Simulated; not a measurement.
# Br4Zn8N4Tl4Ga4S8, r2SCAN: a self-consistent calculation at fixed positions

Program: an electronic-structure code (development build), plane waves with its own PAW datasets. The cell is a stack of two films. It was generated, and needn't be a real material.

## Input

Lengths are in Å, energies in eV and positions fractional. Keys for the starting density, mixing and convergence are left out.

```yaml
crystal:
  lattice:
    - [7.631708, -0.018237, -0.021535]
    - [-0.789655, 6.987748, -0.062214]
    - [-0.038018, -0.123961, 13.369915]
  atoms:
    - { symbol: Br, position: [0.682487, 0.517836, 0.310122] }
    - { symbol: Br, position: [0.007702, 0.759355, 0.167959] }
    - { symbol: Br, position: [0.267523, 0.015315, 0.379105] }
    - { symbol: Br, position: [0.429545, 0.256907, 0.099261] }
    - { symbol: Zn, position: [0.803752, 0.820078, 0.38844] }
    - { symbol: Zn, position: [0.914513, 0.452984, 0.067563] }
    - { symbol: Zn, position: [0.169279, 0.316465, 0.277148] }
    - { symbol: Zn, position: [0.549032, 0.962685, 0.179269] }
    - { symbol: Zn, position: [0.066959, 0.105329, 0.035246] }
    - { symbol: Zn, position: [0.84173, 0.172229, 0.260277] }
    - { symbol: Zn, position: [0.586353, 0.608517, 0.047983] }
    - { symbol: Zn, position: [0.324715, 0.673436, 0.244987] }
    - { symbol: "N", position: [0.688015, 0.013483, 0.318574] }
    - { symbol: "N", position: [0.001126, 0.268392, 0.160612] }
    - { symbol: "N", position: [0.259249, 0.508664, 0.376767] }
    - { symbol: "N", position: [0.430425, 0.764894, 0.109235] }
    - { symbol: Tl, position: [0.38505, 0.505931, 0.502221] }
    - { symbol: Tl, position: [0.774774, 0.120036, 0.778697] }
    - { symbol: Tl, position: [0.582837, 0.313628, 0.639778] }
    - { symbol: Tl, position: [0.968641, 0.929827, 0.912595] }
    - { symbol: Ga, position: [0.075122, 0.813256, 0.639259] }
    - { symbol: Ga, position: [0.467442, 0.428584, 0.911008] }
    - { symbol: Ga, position: [0.881604, 4.3e-05, 0.503421] }
    - { symbol: Ga, position: [0.274252, 0.613848, 0.774949] }
    - { symbol: S, position: [0.034739, 0.15872, 0.612651] }
    - { symbol: S, position: [0.429126, 0.777095, 0.891634] }
    - { symbol: S, position: [0.539477, 0.040655, 0.478138] }
    - { symbol: S, position: [0.918455, 0.649859, 0.748317] }
    - { symbol: S, position: [0.923036, 0.651044, 0.527502] }
    - { symbol: S, position: [0.309109, 0.267892, 0.804212] }
    - { symbol: S, position: [0.435747, 0.770898, 0.66443] }
    - { symbol: S, position: [0.820764, 0.37913, 0.937349] }
kpoints:
  mp_grid: { grid: [3, 3, 2], shift: [0.5, 0.0, 0.0] }
magnetization:
  spin_polarized: false
scf:
  occupations: { method: fermi_dirac }
  lower_state_search: "off"
hamiltonian:
  pseudopotentials: { kind: paw }
  xc: r2scan
basis:
  ecutwfc: 500
```

## Result

- Free energy: -107552.1690 eV per cell, -3361.0053 eV per atom (its zero depends on the PAW datasets)
- Energy extrapolated to zero smearing: -107552.0248 eV per cell
- Valence electrons: 296
- k-points at the start of the run: 10
- Spin: not polarised

Electrons near each atom are the smooth valence density's integral over a sphere (radii in Å: Br 1.40, Zn 1.40, N 1.02, Tl 1.40, Ga 1.40, S 1.32). The spheres may overlap, only waves up to 11 Å⁻¹ are summed, and the values aren't ionic charges.

| Atom | Electrons |
|---|---|
| Br 1 | 6.13 |
| Br 2 | 6.10 |
| Br 3 | 6.09 |
| Br 4 | 6.11 |
| Zn 5 | 11.79 |
| Zn 6 | 11.85 |
| Zn 7 | 11.46 |
| Zn 8 | 11.62 |
| Zn 9 | 11.50 |
| Zn 10 | 12.09 |
| Zn 11 | 11.44 |
| Zn 12 | 11.15 |
| N 13 | 4.84 |
| N 14 | 4.85 |
| N 15 | 4.83 |
| N 16 | 4.80 |
| Tl 17 | 11.48 |
| Tl 18 | 11.31 |
| Tl 19 | 11.28 |
| Tl 20 | 11.48 |
| Ga 21 | 12.36 |
| Ga 22 | 12.23 |
| Ga 23 | 12.52 |
| Ga 24 | 12.28 |
| S 25 | 5.39 |
| S 26 | 5.30 |
| S 27 | 5.10 |
| S 28 | 5.27 |
| S 29 | 5.40 |
| S 30 | 5.38 |
| S 31 | 5.26 |
| S 32 | 5.58 |

Long-wave Fourier components of the smooth valence density, as its integral over the cell times exp(-iG·r), in electrons:

| h k l | d, Å | Re | Im |
|---|---|---|---|
| 0 0 1 | 13.368 | 6.50 | -16.1 |
| 1 0 0 | 7.581 | 5.80 | 5.44 |
| 0 1 0 | 6.985 | -1.00 | 4.49 |
| 0 0 2 | 6.684 | -9.15 | -7.09 |
| 1 0 -1 | 6.617 | -9.29 | -1.34 |
| 1 0 1 | 6.573 | 1.80 | -0.91 |
| 0 1 -1 | 6.238 | -11.8 | -4.65 |
| 0 1 1 | 6.144 | -21.9 | -18.4 |
| 1 -1 0 | 5.459 | 22.6 | 36.1 |
| 1 -1 1 | 5.069 | 27.7 | 3.69 |
| 1 -1 -1 | 5.038 | -31.1 | -4.23 |
| 1 0 -2 | 5.033 | 6.21 | 19.1 |
| 1 0 2 | 4.995 | 2.61 | 9.67 |
| 0 1 -2 | 4.875 | -2.28 | 1.97 |

This state isn't known to be the ground state.
